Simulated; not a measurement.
# CsCdN3O6, r2SCAN: a self-consistent calculation at fixed positions

Program: an electronic-structure code (development build), plane waves with its own PAW datasets. The cell is a slab in vacuum. It was generated, and needn't be a real material.

## Input

Lengths are in Å, energies in eV and positions fractional. Keys for the starting density, mixing and convergence are left out.

```yaml
crystal:
  lattice:
    - [11.682234, 0.0, 0.0]
    - [-0.085004, 5.403984, 0.0]
    - [0.0, 0.0, 18.8001575]
  atoms:
    - { symbol: Cs, position: [0.849305, 0.013433, 0.48565016] }
    - { symbol: Cd, position: [0.155889, 0.478967, 0.54610317] }
    - { symbol: "N", position: [0.658269, 0.516218, 0.54367003] }
    - { symbol: "N", position: [0.151044, 0.989051, 0.53898605] }
    - { symbol: "N", position: [0.352675, 0.509056, 0.480398] }
    - { symbol: O, position: [0.651897, 0.238233, 0.54778929] }
    - { symbol: O, position: [0.658375, 0.759488, 0.54173145] }
    - { symbol: O, position: [0.263971, 0.007399, 0.50792913] }
    - { symbol: O, position: [0.44758, 0.003595, 0.45212387] }
    - { symbol: O, position: [0.902866, 0.501438, 0.53943863] }
    - { symbol: O, position: [0.407268, 0.524633, 0.54787613] }
kpoints:
  mp_grid: { grid: [2, 4, 1], shift: [0.5, 0.0, 0.0] }
magnetization:
  spin_polarized: false
scf:
  occupations: { method: fermi_dirac }
  lower_state_search: "off"
hamiltonian:
  pseudopotentials: { kind: paw }
  xc: r2scan
efield:
  axis: 3
  dipole_correction: true
basis:
  ecutwfc: 500
```

## Result

- Free energy: -18490.0896 eV per cell, -1680.9172 eV per atom (its zero depends on the PAW datasets)
- Energy extrapolated to zero smearing: -18489.7569 eV per cell
- Valence electrons: 80
- k-points at the start of the run: 4
- Spin: not polarised

Electrons near each atom are the smooth valence density's integral over a sphere (radii in Å: Cs 1.40, Cd 1.40, N 1.02, O 0.95). The spheres may overlap, only waves up to 11 Å⁻¹ are summed, and the values aren't ionic charges.

| Atom | Electrons |
|---|---|
| Cs 1 | 6.69 |
| Cd 2 | 18.37 |
| N 3 | 4.99 |
| N 4 | 4.59 |
| N 5 | 4.51 |
| O 6 | 5.37 |
| O 7 | 5.64 |
| O 8 | 5.47 |
| O 9 | 5.16 |
| O 10 | 5.31 |
| O 11 | 5.50 |

Long-wave Fourier components of the smooth valence density, as its integral over the cell times exp(-iG·r), in electrons:

| h k l | d, Å | Re | Im |
|---|---|---|---|
| 0 0 1 | 18.800 | -76.6 | 11.8 |
| 1 0 0 | 11.681 | -0.10 | -11.0 |
| 1 0 1 | 9.922 | 1.50 | 13.3 |
| 1 0 -1 | 9.922 | -1.50 | 7.99 |
| 0 0 2 | 9.400 | 66.9 | -22.0 |
| 1 0 2 | 7.323 | -2.52 | -14.4 |
| 1 0 -2 | 7.323 | 3.04 | -4.56 |
| 0 0 3 | 6.267 | -52.6 | 29.4 |
| 2 0 0 | 5.840 | -13.7 | -9.15 |
| 2 0 1 | 5.577 | 21.9 | 4.57 |
| 2 0 -1 | 5.577 | 4.71 | 12.3 |
| 1 0 3 | 5.522 | 3.04 | 14.4 |
| 1 0 -3 | 5.522 | -4.30 | 1.21 |
| 0 1 0 | 5.404 | -14.3 | -1.37 |

This state isn't known to be the ground state.
